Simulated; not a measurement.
# PtCs2Br6, CAM-B3LYP: a self-consistent calculation at fixed positions

Program: an electronic-structure code (development build), plane waves with its own PAW datasets. The cell is a known structure type with other elements put in, at an estimated volume. It was generated, and needn't be a real material.

## Input

Lengths are in Å, energies in eV and positions fractional. Keys for the starting density, mixing and convergence are left out.

```yaml
crystal:
  lattice:
    - [0.0, 5.298583, 5.298583]
    - [5.298583, 0.0, 5.298583]
    - [5.298583, 5.298583, 0.0]
  atoms:
    - { symbol: Pt, position: [0.0, 0.0, 0.0] }
    - { symbol: Cs, position: [0.25, 0.25, 0.25] }
    - { symbol: Cs, position: [0.75, 0.75, 0.75] }
    - { symbol: Br, position: [0.76, 0.24, 0.24] }
    - { symbol: Br, position: [0.24, 0.76, 0.24] }
    - { symbol: Br, position: [0.24, 0.76, 0.76] }
    - { symbol: Br, position: [0.76, 0.24, 0.76] }
    - { symbol: Br, position: [0.24, 0.24, 0.76] }
    - { symbol: Br, position: [0.76, 0.76, 0.24] }
kpoints:
  mp_grid: { grid: [2, 2, 2], shift: [0, 0, 0] }
magnetization:
  spin_polarized: false
scf:
  occupations: { method: fermi_dirac, width: 0.0153 }
hamiltonian:
  pseudopotentials: { kind: paw }
  xc: cam_b3lyp
basis:
  ecutwfc: 420
```

## Result

The hybrid ran on the mesh above. Its free energy and density were then corrected to a 3×3×3 mesh, by adding the change that a BLYP run showed between the two meshes.

- Free energy: -40735.8770 eV per cell, -4526.2086 eV per atom (its zero depends on the PAW datasets)
- Valence electrons: 78
- k-points at the start of the run: 3
- Spin: not polarised

Electrons near each atom are the smooth valence density's integral over a sphere (radii in Å: Pt 1.40, Cs 1.40, Br 1.40). The spheres may overlap, only waves up to 11 Å⁻¹ are summed, and the values aren't ionic charges.

| Atom | Electrons |
|---|---|
| Pt 1 | 16.81 |
| Cs 2 | 6.68 |
| Cs 3 | 6.68 |
| Br 4 | 6.08 |
| Br 5 | 6.08 |
| Br 6 | 6.08 |
| Br 7 | 6.08 |
| Br 8 | 6.08 |
| Br 9 | 6.08 |

Long-wave Fourier components of the smooth valence density, as its integral over the cell times exp(-iG·r), in electrons:

| h k l | d, Å | Re | Im |
|---|---|---|---|
| 0 1 0 | 6.118 | 17.8 | 0.00 |
| 1 0 0 | 6.118 | 17.8 | 0.00 |
| 1 1 1 | 6.118 | 17.8 | 0.00 |
| 0 0 1 | 6.118 | 17.8 | 0.00 |
| 0 1 1 | 5.299 | 13.4 | 0.00 |
| 1 0 1 | 5.299 | 13.4 | 0.00 |
| 1 1 0 | 5.299 | 13.4 | 0.00 |
| 1 1 2 | 3.747 | 13.2 | 0.00 |
| 1 2 1 | 3.747 | 13.2 | 0.00 |
| 1 -1 0 | 3.747 | 13.2 | 0.00 |
| 2 1 1 | 3.747 | 13.2 | 0.00 |
| 0 1 -1 | 3.747 | 13.2 | 0.00 |
| 1 0 -1 | 3.747 | 13.2 | 0.00 |
| 0 2 1 | 3.195 | 10.9 | 0.00 |

This state isn't known to be the ground state.
